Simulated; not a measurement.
# KCeS2, r2SCAN with spin-orbit coupling: a self-consistent calculation at fixed positions

Program: an electronic-structure code (development build), plane waves with its own PAW datasets. The cell is a known structure type with other elements put in, at an estimated volume. It was generated, and needn't be a real material.

## Input

Lengths are in Å, energies in eV and positions fractional. Keys for the starting density, mixing and convergence are left out.

```yaml
crystal:
  lattice:
    - [3.93601, 0.0, 0.0]
    - [-1.968005, 3.408688, 0.0]
    - [0.0, -2.272455, 7.477933]
  atoms:
    - { symbol: K, position: [0.0, 0.0, 0.0] }
    - { symbol: Ce, position: [0.5, 0.0, 0.5], spin: 1, spin_axis: [-0.00328, 0.23176, -0.97277] }
    - { symbol: S, position: [0.23113, 0.46226, 0.69339] }
    - { symbol: S, position: [0.76887, 0.53774, 0.30661] }
kpoints:
  mp_grid: { grid: [5, 6, 3], shift: [0.0, 0.0, 0.0] }
magnetization:
  noncollinear: true
  spin_orbit: true
scf:
  occupations: { method: methfessel_paxton, width: 0.1032 }
hamiltonian:
  pseudopotentials: { kind: paw_fr }
  xc: r2scan
basis:
  ecutwfc: 500
```

## Result

- Free energy: -9935.9702 eV per cell, -2483.9925 eV per atom (its zero depends on the PAW datasets)
- Energy extrapolated to zero smearing: -9935.9705 eV per cell
- Valence electrons: 33
- k-points at the start of the run: 46
- Spin: spinor wavefunctions
- Total spin moment of the cell: about (0.0, 0.2, -1.0) μB

Electrons near each atom are the smooth valence density's integral over a sphere (radii in Å: K 1.40, Ce 1.40, S 1.32). The spheres may overlap, only waves up to 11 Å⁻¹ are summed, and the values aren't ionic charges. The spin moments are the program's own, under a smooth weight round each atom that overlaps its neighbours', so an atom can show some of a neighbour's spin and they needn't add up to the total.

| Atom | Electrons | Spin moment (x, y, z), μB |
|---|---|---|
| K 1 | 7.85 | 0.00, 0.00, 0.00 |
| Ce 2 | 9.49 | 0.00, 0.20, -0.83 |
| S 3 | 5.52 | 0.00, 0.00, 0.01 |
| S 4 | 5.52 | 0.00, 0.00, 0.01 |

Long-wave Fourier components of the smooth valence density, as its integral over the cell times exp(-iG·r), in electrons:

| h k l | d, Å | Re | Im |
|---|---|---|---|
| 0 0 1 | 7.478 | -5.87 | 0.00 |
| 0 0 2 | 3.739 | 6.58 | 0.00 |
| 0 1 -1 | 3.370 | 0.88 | 0.00 |
| 1 0 0 | 3.370 | 0.88 | 0.00 |
| 1 -1 0 | 3.370 | 0.88 | 0.00 |
| 0 1 0 | 3.261 | 4.66 | 0.00 |
| 1 0 -1 | 3.261 | 4.66 | 0.00 |
| 1 -1 1 | 3.261 | 4.66 | 0.00 |
| 0 1 -2 | 2.913 | 13.9 | 0.00 |
| 1 0 1 | 2.913 | 13.9 | 0.00 |
| 1 -1 -1 | 2.913 | 13.9 | 0.00 |
| 0 1 1 | 2.714 | 3.22 | 0.00 |
| 1 0 -2 | 2.714 | 3.22 | 0.00 |
| 1 -1 2 | 2.714 | 3.22 | 0.00 |

This state isn't known to be the ground state. An open f shell has many self-consistent states, and a run often ends in a higher one.
